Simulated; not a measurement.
# CrAuS2, a composed functional: a self-consistent calculation at fixed positions

Program: an electronic-structure code (development build), plane waves with its own PAW datasets. The cell is a known structure type with other elements put in, at an estimated volume. It was generated, and needn't be a real material.

## Input

Lengths are in Å, energies in eV and positions fractional. Keys for the starting density, mixing and convergence are left out.

```yaml
crystal:
  lattice:
    - [1.64145033, 2.84307331, 0.0]
    - [-1.64145033, 2.84307331, 0.0]
    - [0.0, 0.0, 6.13348481]
  atoms:
    - { symbol: Cr, position: [0.0, 0.0, 0.0], spin: 3.0 }
    - { symbol: Au, position: [0.0, 0.0, 0.5] }
    - { symbol: S, position: [0.3333, 0.3334, 0.245] }
    - { symbol: S, position: [0.6667, 0.6666, 0.755] }
kpoints:
  mp_grid: { grid: [4, 4, 2], shift: [0, 0, 0] }
magnetization:
  spin_polarized: true
scf:
  occupations: { method: gaussian, width: 0.0649 }
hamiltonian:
  pseudopotentials: { kind: paw }
  xc:
    exchange: pbe
    correlation: pbe
    exx: { coeff: 0.125, omega: 0.286 }
basis:
  ecutwfc: 420
```

## Result

The hybrid ran on the mesh above. Its free energy and density were then corrected to a 6×6×3 mesh, by adding the change that a PBE run showed between the two meshes.

- Free energy: -18332.1814 eV per cell, -4583.0454 eV per atom (its zero depends on the PAW datasets)
- Valence electrons: 45
- k-points at the start of the run: 14
- Spin: collinear
- Total spin moment of the cell: about 3.3 μB

Electrons near each atom are the smooth valence density's integral over a sphere (radii in Å: Cr 1.40, Au 1.40, S 1.32). The spheres may overlap, only waves up to 11 Å⁻¹ are summed, and the values aren't ionic charges. The spin moments are the program's own, from other spheres that don't overlap.

| Atom | Electrons | Spin moment, μB |
|---|---|---|
| Cr 1 | 13.50 | 2.74 |
| Au 2 | 18.20 | 0.08 |
| S 3 | 5.72 | 0.00 |
| S 4 | 5.72 | 0.00 |

Long-wave Fourier components of the smooth valence density, as its integral over the cell times exp(-iG·r), in electrons:

| h k l | d, Å | Re | Im |
|---|---|---|---|
| 0 0 1 | 6.133 | -3.89 | 0.00 |
| 0 0 2 | 3.067 | 16.0 | 0.00 |
| 0 1 0 | 2.843 | 17.8 | 0.00 |
| 1 1 0 | 2.843 | 17.8 | 0.00 |
| 1 0 0 | 2.843 | 17.8 | 0.00 |
| 0 1 1 | 2.579 | -5.12 | 0.00 |
| 0 1 -1 | 2.579 | 1.58 | 0.00 |
| 1 1 1 | 2.579 | 1.58 | 0.00 |
| 1 1 -1 | 2.579 | -5.12 | 0.00 |
| 1 0 1 | 2.579 | -5.12 | 0.00 |
| 1 0 -1 | 2.579 | 1.58 | 0.00 |
| 0 1 2 | 2.085 | 15.4 | 0.00 |
| 0 1 -2 | 2.085 | 15.6 | 0.00 |
| 1 1 2 | 2.085 | 15.6 | 0.00 |

This state isn't known to be the ground state.
